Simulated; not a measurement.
# Zn2Fe4O8, a composed functional: a self-consistent calculation at fixed positions

Program: an electronic-structure code (development build), plane waves with its own PAW datasets. The cell is a known structure type with other elements put in, at an estimated volume. It was generated, and needn't be a real material.

## Input

Lengths are in Å, energies in eV and positions fractional. Keys for the starting density, mixing and convergence are left out.

```yaml
crystal:
  lattice:
    - [0.0, 4.19097544, 4.19097544]
    - [4.19097544, 0.0, 4.19097544]
    - [4.19097544, 4.19097544, 0.0]
  atoms:
    - { symbol: Zn, position: [0.0, 0.0, 0.0] }
    - { symbol: Zn, position: [0.25, 0.25, 0.25] }
    - { symbol: Fe, position: [0.625, 0.625, 0.625] }
    - { symbol: Fe, position: [0.125, 0.625, 0.625] }
    - { symbol: Fe, position: [0.625, 0.625, 0.125] }
    - { symbol: Fe, position: [0.625, 0.125, 0.625] }
    - { symbol: O, position: [0.375, 0.375, 0.375] }
    - { symbol: O, position: [0.375, 0.875, 0.875] }
    - { symbol: O, position: [0.375, 0.375, 0.875] }
    - { symbol: O, position: [0.875, 0.375, 0.875] }
    - { symbol: O, position: [0.875, 0.375, 0.375] }
    - { symbol: O, position: [0.875, 0.875, 0.875] }
    - { symbol: O, position: [0.375, 0.875, 0.375] }
    - { symbol: O, position: [0.875, 0.875, 0.375] }
kpoints:
  mp_grid: { grid: [4, 4, 4], shift: [0.0, 0.0, 0.0] }
magnetization:
  spin_polarized: false
scf:
  occupations: { method: fermi_dirac }
  lower_state_search: "off"
hamiltonian:
  pseudopotentials: { kind: paw }
  xc: { exchange: pbe, correlation: vwn5 }
basis:
  ecutwfc: 420
```

## Result

- Free energy: -29336.9613 eV per cell, -2095.4972 eV per atom (its zero depends on the PAW datasets)
- Energy extrapolated to zero smearing: -29336.5960 eV per cell
- Valence electrons: 136
- k-points at the start of the run: 8
- Spin: not polarised

Electrons near each atom are the smooth valence density's integral over a sphere (radii in Å: Zn 1.40, Fe 1.40, O 0.95). The spheres may overlap, only waves up to 11 Å⁻¹ are summed, and the values aren't ionic charges.

| Atom | Electrons |
|---|---|
| Zn 1 | 12.82 |
| Zn 2 | 12.82 |
| Fe 3 | 15.65 |
| Fe 4 | 15.65 |
| Fe 5 | 15.65 |
| Fe 6 | 15.65 |
| O 7 | 5.68 |
| O 8 | 5.68 |
| O 9 | 5.68 |
| O 10 | 5.68 |
| O 11 | 5.68 |
| O 12 | 5.68 |
| O 13 | 5.68 |
| O 14 | 5.68 |

Long-wave Fourier components of the smooth valence density, as its integral over the cell times exp(-iG·r), in electrons:

| h k l | d, Å | Re | Im |
|---|---|---|---|
| 0 0 1 | 4.839 | -9.24 | 9.24 |
| 0 1 0 | 4.839 | -9.24 | 9.24 |
| 1 0 0 | 4.839 | -9.24 | 9.24 |
| 1 1 1 | 4.839 | -9.24 | -9.24 |
| 0 1 -1 | 2.963 | 16.6 | 0.00 |
| 1 0 -1 | 2.963 | 16.6 | 0.00 |
| 1 1 2 | 2.963 | 16.6 | 0.00 |
| 1 2 1 | 2.963 | 16.6 | 0.00 |
| 1 -1 0 | 2.963 | 16.6 | 0.00 |
| 2 1 1 | 2.963 | 16.6 | 0.00 |
| 0 1 2 | 2.527 | 22.1 | 22.1 |
| 0 2 1 | 2.527 | 22.1 | 22.1 |
| 1 0 2 | 2.527 | 22.1 | 22.1 |
| 1 1 -1 | 2.527 | 22.1 | -22.1 |

This state isn't known to be the ground state.
